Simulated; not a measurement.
# F6PdZn, LDA: a self-consistent calculation at fixed positions

Program: an electronic-structure code (development build), plane waves with its own PAW datasets. The cell is strained, with displaced atoms. It was generated, and needn't be a real material.

## Input

Lengths are in Å, energies in eV and positions fractional. Keys for the starting density, mixing and convergence are left out.

```yaml
crystal:
  lattice:
    - [2.387974, 4.372044, -0.093733]
    - [-2.364191, 4.358312, -0.062579]
    - [-0.036648, -2.993316, 4.463817]
  atoms:
    - { symbol: F, position: [0.241935, 0.621173, 0.757101] }
    - { symbol: F, position: [0.908495, 0.250246, 0.762363] }
    - { symbol: F, position: [0.623845, 0.908821, 0.791975] }
    - { symbol: F, position: [0.736114, 0.385357, 0.222496] }
    - { symbol: F, position: [0.115995, 0.752797, 0.232337] }
    - { symbol: F, position: [0.364425, 0.07899, 0.207693] }
    - { symbol: Pd, position: [0.029226, 0.993433, 0.013895], spin: 1.0 }
    - { symbol: Zn, position: [0.510815, 0.505991, 0.485089] }
kpoints:
  mp_grid: { grid: [5, 5, 4], shift: [0.0, 0.5, 0.0] }
magnetization:
  spin_polarized: true
scf:
  occupations: { method: gaussian, width: 0.0219 }
hamiltonian:
  pseudopotentials: { kind: paw }
  xc: lda
basis:
  ecutwfc: 420
```

## Result

- Free energy: -14848.0763 eV per cell, -1856.0095 eV per atom (its zero depends on the PAW datasets)
- Energy extrapolated to zero smearing: -14848.0763 eV per cell
- Valence electrons: 72
- k-points at the start of the run: 51
- Spin: collinear, with every site's spin moment under 0.01 μB

Electrons near each atom are the smooth valence density's integral over a sphere (radii in Å: F 0.96, Pd 1.40, Zn 1.40). The spheres may overlap, only waves up to 11 Å⁻¹ are summed, and the values aren't ionic charges.

| Atom | Electrons |
|---|---|
| F 1 | 6.74 |
| F 2 | 6.67 |
| F 3 | 6.72 |
| F 4 | 6.73 |
| F 5 | 6.77 |
| F 6 | 6.96 |
| Pd 7 | 19.45 |
| Zn 8 | 11.81 |

Long-wave Fourier components of the smooth valence density, as its integral over the cell times exp(-iG·r), in electrons:

| h k l | d, Å | Re | Im |
|---|---|---|---|
| 0 0 1 | 4.409 | 10.1 | -1.92 |
| 1 1 -1 | 4.189 | 5.42 | 1.97 |
| 0 1 0 | 3.965 | 5.58 | 1.50 |
| 1 0 0 | 3.955 | 4.85 | -2.79 |
| 1 0 -1 | 3.582 | 23.8 | -3.23 |
| 1 1 0 | 3.582 | 25.4 | -3.84 |
| 0 1 -1 | 3.534 | 25.0 | 0.42 |
| 1 1 -2 | 2.683 | 14.9 | 0.11 |
| 0 1 1 | 2.582 | 17.4 | -0.39 |
| 1 0 1 | 2.558 | 12.9 | -1.17 |
| 2 1 -1 | 2.487 | 2.05 | -5.09 |
| 1 2 -1 | 2.475 | 3.88 | -1.64 |
| 1 -1 0 | 2.376 | 2.56 | -2.47 |
| 1 0 -2 | 2.266 | 2.69 | 2.80 |

This state isn't known to be the ground state.
